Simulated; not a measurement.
# Sc4Ce4Si4, PBE: a self-consistent calculation at fixed positions

Program: an electronic-structure code (development build), plane waves with its own PAW datasets. The cell matches entry 9008356 of the Crystallography Open Database, at 1.016 times its volume per atom.

## Input

Lengths are in Å, energies in eV and positions fractional. Keys for the starting density, mixing and convergence are left out.

```yaml
crystal:
  lattice:
    - [0.0, 0.0, 15.8651848]
    - [4.3181856, 0.0, 0.0]
    - [0.0, 4.3181856, 0.0]
  atoms:
    - { symbol: Sc, position: [0.0, 0.0, 0.5] }
    - { symbol: Sc, position: [0.5, 0.5, 0.0] }
    - { symbol: Sc, position: [0.0, 0.5, 0.0] }
    - { symbol: Sc, position: [0.5, 0.0, 0.5] }
    - { symbol: Ce, position: [0.326, 0.0, 0.0] }
    - { symbol: Ce, position: [0.826, 0.5, 0.5] }
    - { symbol: Ce, position: [0.174, 0.5, 0.5] }
    - { symbol: Ce, position: [0.674, 0.0, 0.0] }
    - { symbol: Si, position: [0.124, 0.0, 0.0] }
    - { symbol: Si, position: [0.624, 0.5, 0.5] }
    - { symbol: Si, position: [0.376, 0.5, 0.5] }
    - { symbol: Si, position: [0.876, 0.0, 0.0] }
kpoints:
  mp_grid: { grid: [2, 4, 4], shift: [0.5, 0.5, 0.5] }
magnetization:
  spin_polarized: true
scf:
  occupations: { method: gaussian, width: 0.1087 }
hamiltonian:
  pseudopotentials: { kind: paw }
  xc: pbe
basis:
  ecutwfc: 420
```

## Result

- Free energy: -37395.3099 eV per cell, -3116.2758 eV per atom (its zero depends on the PAW datasets)
- Energy extrapolated to zero smearing: -37395.2087 eV per cell
- Valence electrons: 108
- k-points at the start of the run: 3
- Spin: collinear
- Total spin moment of the cell: about 6.5 μB

Electrons near each atom are the smooth valence density's integral over a sphere (radii in Å: Sc 1.40, Ce 1.40, Si 1.40). The spheres may overlap, only waves up to 11 Å⁻¹ are summed, and the values aren't ionic charges. The spin moments are the program's own, from other spheres that don't overlap.

| Atom | Electrons | Spin moment, μB |
|---|---|---|
| Sc 1 | 9.56 | 0.21 |
| Sc 2 | 9.56 | 0.21 |
| Sc 3 | 9.56 | 0.21 |
| Sc 4 | 9.56 | 0.21 |
| Ce 5 | 9.29 | 0.97 |
| Ce 6 | 9.29 | 0.97 |
| Ce 7 | 9.29 | 0.97 |
| Ce 8 | 9.29 | 0.97 |
| Si 9 | 3.29 | -0.03 |
| Si 10 | 3.29 | -0.03 |
| Si 11 | 3.29 | -0.03 |
| Si 12 | 3.29 | -0.03 |

Long-wave Fourier components of the smooth valence density, as its integral over the cell times exp(-iG·r), in electrons:

| h k l | d, Å | Re | Im |
|---|---|---|---|
| 2 0 0 | 7.933 | 16.4 | 0.00 |
| 1 0 1 | 4.167 | -6.84 | 0.00 |
| 1 0 -1 | 4.167 | -6.84 | 0.00 |
| 1 1 0 | 4.167 | -6.84 | 0.00 |
| 1 -1 0 | 4.167 | -6.84 | 0.00 |
| 4 0 0 | 3.966 | 13.8 | 0.00 |
| 3 0 1 | 3.345 | 17.1 | 0.00 |
| 3 0 -1 | 3.345 | 17.1 | 0.00 |
| 3 1 0 | 3.345 | 17.1 | 0.00 |
| 3 -1 0 | 3.345 | 17.1 | 0.00 |
| 0 1 1 | 3.053 | -2.13 | 0.00 |
| 0 1 -1 | 3.053 | -2.13 | 0.00 |
| 2 1 1 | 2.850 | -33.4 | 0.00 |
| 2 1 -1 | 2.850 | -33.4 | 0.00 |

This state isn't known to be the ground state. An open f shell has many self-consistent states, and a run often ends in a higher one.
